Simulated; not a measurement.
# V2Cl6BaMg2Si2, r2SCAN: a self-consistent calculation at fixed positions

Program: an electronic-structure code (development build), plane waves with its own PAW datasets. The cell is a stack of two films. It was generated, and needn't be a real material.

## Input

Lengths are in Å, energies in eV and positions fractional. Keys for the starting density, mixing and convergence are left out.

```yaml
crystal:
  lattice:
    - [5.708371, -0.096528, -0.123827]
    - [0.103186, -6.686068, -0.202523]
    - [-0.161953, 0.247782, 8.118436]
  atoms:
    - { symbol: V, position: [0.90816, 0.700763, 0.181622] }
    - { symbol: V, position: [0.399818, 0.833231, 0.352147] }
    - { symbol: Cl, position: [0.574141, 0.870969, 0.096209] }
    - { symbol: Cl, position: [0.570048, 0.139657, 0.44863] }
    - { symbol: Cl, position: [0.061175, 0.003213, 0.270154] }
    - { symbol: Cl, position: [0.733052, 0.662602, 0.44362] }
    - { symbol: Cl, position: [0.735102, 0.395101, 0.085698] }
    - { symbol: Cl, position: [0.233491, 0.522679, 0.258449] }
    - { symbol: Ba, position: [0.365263, 0.401823, 0.762273] }
    - { symbol: Mg, position: [0.877863, 0.656012, 0.763024] }
    - { symbol: Mg, position: [0.861784, 0.145679, 0.758988] }
    - { symbol: Si, position: [0.533963, 0.895628, 0.6917] }
    - { symbol: Si, position: [0.199168, 0.889374, 0.837978] }
kpoints:
  mp_grid: { grid: [3, 3, 3], shift: [0.5, 0.0, 0.5] }
magnetization:
  spin_polarized: false
scf:
  occupations: { method: fermi_dirac }
  lower_state_search: "off"
hamiltonian:
  pseudopotentials: { kind: paw }
  xc: r2scan
basis:
  ecutwfc: 500
```

## Result

- Free energy: -23438.8920 eV per cell, -1802.9917 eV per atom (its zero depends on the PAW datasets)
- Energy extrapolated to zero smearing: -23438.7104 eV per cell
- Valence electrons: 106
- k-points at the start of the run: 14
- Spin: not polarised

Electrons near each atom are the smooth valence density's integral over a sphere (radii in Å: V 1.40, Cl 1.28, Ba 1.40, Mg 1.40, Si 1.40). The spheres may overlap, only waves up to 11 Å⁻¹ are summed, and the values aren't ionic charges.

| Atom | Electrons |
|---|---|
| V 1 | 12.30 |
| V 2 | 12.26 |
| Cl 3 | 6.33 |
| Cl 4 | 6.26 |
| Cl 5 | 6.32 |
| Cl 6 | 6.35 |
| Cl 7 | 6.24 |
| Cl 8 | 6.32 |
| Ba 9 | 7.38 |
| Mg 10 | 9.04 |
| Mg 11 | 8.92 |
| Si 12 | 3.35 |
| Si 13 | 3.27 |

Long-wave Fourier components of the smooth valence density, as its integral over the cell times exp(-iG·r), in electrons:

| h k l | d, Å | Re | Im |
|---|---|---|---|
| 0 0 1 | 8.102 | -2.09 | -11.5 |
| 0 1 0 | 6.674 | 1.58 | 22.8 |
| 1 0 0 | 5.703 | 0.15 | 13.7 |
| 0 1 -1 | 5.309 | -25.5 | 1.41 |
| 0 1 1 | 5.007 | 12.1 | -3.61 |
| 1 0 -1 | 4.754 | 17.1 | 1.29 |
| 1 0 1 | 4.578 | 3.98 | 9.09 |
| 1 1 0 | 4.402 | -7.78 | 0.53 |
| 1 -1 0 | 4.272 | -4.43 | -5.56 |
| 0 0 2 | 4.051 | -31.0 | 4.50 |
| 1 1 -1 | 3.988 | 7.01 | -1.93 |
| 1 -1 1 | 3.792 | -0.97 | 2.50 |
| 1 -1 -1 | 3.766 | 7.26 | -9.84 |
| 1 1 1 | 3.759 | -5.32 | 7.12 |

This state isn't known to be the ground state.
